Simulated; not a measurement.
# N2Li6, r2SCAN: a self-consistent calculation at fixed positions

Program: an electronic-structure code (development build), plane waves with its own PAW datasets. The cell is disordered. It was generated, and needn't be a real material.

## Input

Lengths are in Å, energies in eV and positions fractional. Keys for the starting density, mixing and convergence are left out.

```yaml
crystal:
  lattice:
    - [4.485492, 0.062816, 0.804384]
    - [0.107155, 3.813079, 0.626937]
    - [-0.40687, -0.487795, 5.159199]
  atoms:
    - { symbol: "N", position: [0.196379, 0.976637, 0.04848] }
    - { symbol: "N", position: [0.835867, 0.114483, 0.122508] }
    - { symbol: Li, position: [0.218197, 0.935319, 0.459957] }
    - { symbol: Li, position: [0.55605, 0.055216, 0.76389] }
    - { symbol: Li, position: [0.25179, 0.456623, 0.183945] }
    - { symbol: Li, position: [0.786593, 0.419682, 0.447273] }
    - { symbol: Li, position: [0.138462, 0.430688, 0.745253] }
    - { symbol: Li, position: [0.739498, 0.627254, 0.031852] }
kpoints:
  mp_grid: { grid: [4, 5, 4], shift: [0.0, 0.0, 0.0] }
magnetization:
  spin_polarized: false
scf:
  occupations: { method: fermi_dirac, width: 0.1474 }
  lower_state_search: "off"
hamiltonian:
  pseudopotentials: { kind: paw }
  xc: r2scan
basis:
  ecutwfc: 500
```

## Result

- Free energy: -1998.4624 eV per cell, -249.8078 eV per atom (its zero depends on the PAW datasets)
- Energy extrapolated to zero smearing: -1998.4055 eV per cell
- Valence electrons: 28
- k-points at the start of the run: 42
- Spin: not polarised

Electrons near each atom are the smooth valence density's integral over a sphere (radii in Å: N 1.02, Li 1.40). The spheres may overlap, only waves up to 11 Å⁻¹ are summed, and the values aren't ionic charges.

| Atom | Electrons |
|---|---|
| N 1 | 4.68 |
| N 2 | 4.65 |
| Li 3 | 2.84 |
| Li 4 | 2.85 |
| Li 5 | 3.13 |
| Li 6 | 2.90 |
| Li 7 | 2.86 |
| Li 8 | 3.11 |

Long-wave Fourier components of the smooth valence density, as the integral over the cell of the density times exp(-iG·r), in electrons:

| h k l | d, Å | Re | Im |
|---|---|---|---|
| 0 0 1 | 5.164 | 6.31 | -3.73 |
| 1 0 0 | 4.527 | 3.69 | -1.44 |
| 0 1 0 | 3.849 | 3.62 | -2.97 |
| 1 0 1 | 3.572 | 2.20 | -2.28 |
| 1 0 -1 | 3.258 | 0.55 | 2.66 |
| 0 1 1 | 3.179 | 3.11 | -0.84 |
| 1 1 0 | 3.029 | 1.49 | -2.83 |
| 0 1 -1 | 3.001 | 3.58 | 0.86 |
| 1 -1 0 | 2.845 | -2.13 | -0.79 |
| 1 1 1 | 2.747 | -0.97 | -4.61 |
| 0 0 2 | 2.582 | 2.38 | -4.40 |
| 1 -1 1 | 2.506 | 2.62 | -0.45 |
| 1 1 -1 | 2.497 | 1.88 | 5.30 |
| 1 -1 -1 | 2.477 | 2.60 | 3.46 |

This state isn't known to be the ground state.
